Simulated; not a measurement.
# Ba2YCu4O8, LDA +U: a self-consistent calculation at fixed positions

Program: an electronic-structure code (development build), plane waves with its own PAW datasets. The cell matches entry 1559344 of the Crystallography Open Database, at 1.030 times its volume per atom.

## Input

Lengths are in Å, energies in eV and positions fractional. Keys for the starting density, mixing and convergence are left out.

```yaml
crystal:
  lattice:
    - [-3.87201718, 0.0, 0.0]
    - [0.0, -1.95317716, 13.70960701]
    - [0.0, 1.95317716, 13.70960701]
  atoms:
    - { symbol: Ba, position: [0.5, 0.6367, 0.6367] }
    - { symbol: Ba, position: [0.5, 0.3633, 0.3633] }
    - { symbol: "Y", position: [0.5, 0.5, 0.5] }
    - { symbol: Cu, position: [0.0, 0.2123, 0.2123], spin: 1.0 }
    - { symbol: Cu, position: [0.0, 0.7877, 0.7877], spin: 1.0 }
    - { symbol: Cu, position: [0.0, 0.0613, 0.0613], spin: 1.0 }
    - { symbol: Cu, position: [0.0, 0.9387, 0.9387], spin: 1.0 }
    - { symbol: O, position: [0.0, 0.1447, 0.1447] }
    - { symbol: O, position: [0.0, 0.8553, 0.8553] }
    - { symbol: O, position: [0.5, 0.0526, 0.0526] }
    - { symbol: O, position: [0.5, 0.9474, 0.9474] }
    - { symbol: O, position: [0.0, 0.5537, 0.5537] }
    - { symbol: O, position: [0.0, 0.4463, 0.4463] }
    - { symbol: O, position: [0.0, 0.7194, 0.7194] }
    - { symbol: O, position: [0.0, 0.2806, 0.2806] }
kpoints:
  mp_grid: { grid: [5, 5, 5], shift: [0.5, 0.0, 0.0] }
magnetization:
  spin_polarized: true
scf:
  occupations: { method: fermi_dirac }
  lower_state_search: "off"
hamiltonian:
  pseudopotentials: { kind: paw }
  xc: lda
  hubbard:
    projectors: all-electron-ortho-atomic
    sites: [{ species: Cu, l: d, u_eff: 3.42 }]
basis:
  ecutwfc: 420
```

## Result

- Free energy: -45972.2669 eV per cell, -3064.8178 eV per atom (its zero depends on the PAW datasets)
- Energy extrapolated to zero smearing: -45972.2041 eV per cell
- Valence electrons: 155
- k-points at the start of the run: 27
- Spin: collinear, with every site's spin moment under 0.01 μB

Electrons near each atom are the smooth valence density's integral over a sphere (radii in Å: Ba 1.40, Y 1.40, Cu 1.40, O 0.95). The spheres may overlap, only waves up to 11 Å⁻¹ are summed, and the values aren't ionic charges.

| Atom | Electrons |
|---|---|
| Ba 1 | 7.35 |
| Ba 2 | 7.35 |
| Y 3 | 8.90 |
| Cu 4 | 19.34 |
| Cu 5 | 19.34 |
| Cu 6 | 19.12 |
| Cu 7 | 19.12 |
| O 8 | 5.59 |
| O 9 | 5.59 |
| O 10 | 5.63 |
| O 11 | 5.63 |
| O 12 | 5.63 |
| O 13 | 5.63 |
| O 14 | 5.59 |
| O 15 | 5.59 |

Long-wave Fourier components of the smooth valence density, as its integral over the cell times exp(-iG·r), in electrons:

| h k l | d, Å | Re | Im |
|---|---|---|---|
| 0 1 1 | 13.710 | 6.04 | 0.00 |
| 0 2 2 | 6.855 | 19.4 | 0.00 |
| 0 3 3 | 4.570 | -20.7 | 0.00 |
| 1 0 0 | 3.872 | 67.1 | 0.00 |
| 0 0 1 | 3.867 | 28.0 | 0.00 |
| 0 1 0 | 3.867 | 28.0 | 0.00 |
| 1 1 1 | 3.726 | -22.3 | 0.00 |
| 1 -1 -1 | 3.726 | -22.3 | 0.00 |
| 0 1 2 | 3.592 | -9.80 | 0.00 |
| 0 2 1 | 3.592 | -9.80 | 0.00 |
| 0 4 4 | 3.427 | -38.5 | 0.00 |
| 1 2 2 | 3.371 | 18.7 | 0.00 |
| 1 -2 -2 | 3.371 | 18.7 | 0.00 |
| 0 3 2 | 3.182 | 5.80 | 0.00 |

This state isn't known to be the ground state.
